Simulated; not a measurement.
# Zn6P4, r2SCAN: a self-consistent calculation at fixed positions

Program: an electronic-structure code (development build), plane waves with its own PAW datasets. The cell is disordered. It was generated, and needn't be a real material.

## Input

Lengths are in Å, energies in eV and positions fractional. Keys for the starting density, mixing and convergence are left out.

```yaml
crystal:
  lattice:
    - [6.356651, -0.606488, 0.231124]
    - [0.097399, 5.06958, -0.215427]
    - [0.330057, 0.469451, 6.155734]
  atoms:
    - { symbol: Zn, position: [0.797774, 0.597128, 0.503653] }
    - { symbol: Zn, position: [0.956468, 0.122427, 0.837931] }
    - { symbol: Zn, position: [0.358077, 0.212119, 0.997703] }
    - { symbol: Zn, position: [0.220812, 0.691711, 0.156855] }
    - { symbol: Zn, position: [0.317956, 0.013118, 0.566976] }
    - { symbol: Zn, position: [0.998876, 0.162028, 0.305171] }
    - { symbol: P, position: [0.791305, 0.511192, 0.073803] }
    - { symbol: P, position: [0.611166, 0.931624, 0.240826] }
    - { symbol: P, position: [0.194054, 0.499149, 0.581332] }
    - { symbol: P, position: [0.585092, 0.819142, 0.836983] }
kpoints:
  mp_grid: { grid: [3, 4, 3], shift: [0.5, 0.0, 0.5] }
magnetization:
  spin_polarized: false
scf:
  occupations: { method: gaussian, width: 0.0193 }
  lower_state_search: "off"
hamiltonian:
  pseudopotentials: { kind: paw }
  xc: r2scan
basis:
  ecutwfc: 500
```

## Result

- Free energy: -22986.1294 eV per cell, -2298.6129 eV per atom (its zero depends on the PAW datasets)
- Energy extrapolated to zero smearing: -22986.1286 eV per cell
- Valence electrons: 92
- k-points at the start of the run: 19
- Spin: not polarised

Electrons near each atom are the smooth valence density's integral over a sphere (radii in Å: Zn 1.40, P 1.39). The spheres may overlap, only waves up to 11 Å⁻¹ are summed, and the values aren't ionic charges.

| Atom | Electrons |
|---|---|
| Zn 1 | 10.97 |
| Zn 2 | 10.97 |
| Zn 3 | 10.99 |
| Zn 4 | 10.97 |
| Zn 5 | 11.06 |
| Zn 6 | 11.04 |
| P 7 | 4.17 |
| P 8 | 4.23 |
| P 9 | 4.21 |
| P 10 | 4.24 |

Long-wave Fourier components of the smooth valence density, as its integral over the cell times exp(-iG·r), in electrons:

| h k l | d, Å | Re | Im |
|---|---|---|---|
| 1 0 0 | 6.348 | 11.2 | -11.0 |
| 0 0 1 | 6.156 | 0.46 | -5.56 |
| 0 1 0 | 5.056 | 11.0 | -6.52 |
| 1 0 1 | 4.620 | -7.92 | -10.9 |
| 1 0 -1 | 4.243 | -0.93 | -2.77 |
| 1 -1 0 | 4.119 | 3.48 | -2.24 |
| 0 1 1 | 3.989 | 6.96 | -2.24 |
| 0 1 -1 | 3.830 | -2.75 | -14.4 |
| 1 1 0 | 3.808 | -5.69 | -18.3 |
| 1 -1 1 | 3.458 | 5.52 | 15.6 |
| 1 -1 -1 | 3.390 | -2.07 | 2.31 |
| 1 1 1 | 3.364 | 12.0 | 9.33 |
| 2 0 0 | 3.174 | -8.61 | 17.5 |
| 1 1 -1 | 3.126 | 5.26 | 20.5 |

This state isn't known to be the ground state.
